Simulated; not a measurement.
# Hg2Bi4Se8, a composed functional: a self-consistent calculation at fixed positions

Program: an electronic-structure code (development build), plane waves with its own PAW datasets. The cell is a known structure type with other elements put in, at an estimated volume. It was generated, and needn't be a real material.

## Input

Lengths are in Å, energies in eV and positions fractional. Keys for the starting density, mixing and convergence are left out.

```yaml
crystal:
  lattice:
    - [0.0, 4.215461, 0.0]
    - [7.356291, -2.107731, 0.0]
    - [-0.476534, 2.107731, -12.793146]
  atoms:
    - { symbol: Hg, position: [0.0, 0.0, 0.0] }
    - { symbol: Hg, position: [0.0, 0.5, 0.5] }
    - { symbol: Bi, position: [0.226, 0.0841, 0.6321] }
    - { symbol: Bi, position: [0.774, 0.9159, 0.3679] }
    - { symbol: Bi, position: [0.3499, 0.5619, 0.8621] }
    - { symbol: Bi, position: [0.6501, 0.4381, 0.1379] }
    - { symbol: Se, position: [0.6859, 0.307, 0.9352] }
    - { symbol: Se, position: [0.3141, 0.693, 0.0648] }
    - { symbol: Se, position: [0.9991, 0.8281, 0.8299] }
    - { symbol: Se, position: [0.0009, 0.1719, 0.1701] }
    - { symbol: Se, position: [0.6244, 0.8208, 0.572] }
    - { symbol: Se, position: [0.3756, 0.1792, 0.428] }
    - { symbol: Se, position: [0.8432, 0.3621, 0.6757] }
    - { symbol: Se, position: [0.1568, 0.6379, 0.3243] }
kpoints:
  mp_grid: { grid: [5, 3, 2], shift: [0.0, 0.5, 0.0] }
magnetization:
  spin_polarized: false
scf:
  occupations: { method: gaussian, width: 0.2797 }
  lower_state_search: "off"
hamiltonian:
  pseudopotentials: { kind: paw }
  xc: { exchange: { slater: 0.79, pbe: 0.21 }, correlation: pbesol }
basis:
  ecutwfc: 420
```

## Result

- Free energy: -118434.6352 eV per cell, -8459.6168 eV per atom (its zero depends on the PAW datasets)
- Energy extrapolated to zero smearing: -118434.6315 eV per cell
- Valence electrons: 228
- k-points at the start of the run: 16
- Spin: not polarised

Electrons near each atom are the smooth valence density's integral over a sphere (radii in Å: Hg 1.40, Bi 1.40, Se 1.40). The spheres may overlap, only waves up to 11 Å⁻¹ are summed, and the values aren't ionic charges.

| Atom | Electrons |
|---|---|
| Hg 1 | 18.63 |
| Hg 2 | 18.58 |
| Bi 3 | 12.66 |
| Bi 4 | 12.66 |
| Bi 5 | 12.65 |
| Bi 6 | 12.65 |
| Se 7 | 14.90 |
| Se 8 | 14.90 |
| Se 9 | 14.97 |
| Se 10 | 14.97 |
| Se 11 | 14.90 |
| Se 12 | 14.90 |
| Se 13 | 14.93 |
| Se 14 | 14.93 |

Long-wave Fourier components of the smooth valence density, as its integral over the cell times exp(-iG·r), in electrons:

| h k l | d, Å | Re | Im |
|---|---|---|---|
| 0 0 1 | 12.793 | 0.78 | 0.00 |
| 0 1 0 | 7.351 | -4.50 | 0.00 |
| 0 1 -1 | 6.479 | 1.45 | 0.00 |
| 0 0 2 | 6.397 | 34.3 | 0.00 |
| 0 1 1 | 6.274 | -1.09 | 0.00 |
| 0 1 -2 | 4.917 | 24.8 | 0.00 |
| 0 1 2 | 4.739 | -12.7 | 0.00 |
| 0 0 3 | 4.264 | 1.82 | 0.00 |
| 1 -1 1 | 4.009 | 32.8 | 0.00 |
| 1 0 0 | 4.009 | 32.8 | 0.00 |
| 1 0 1 | 3.996 | -5.72 | 0.00 |
| 1 -1 0 | 3.996 | -5.72 | 0.00 |
| 0 1 -3 | 3.750 | 24.5 | 0.00 |
| 0 2 0 | 3.676 | 0.32 | 0.00 |

This state isn't known to be the ground state.
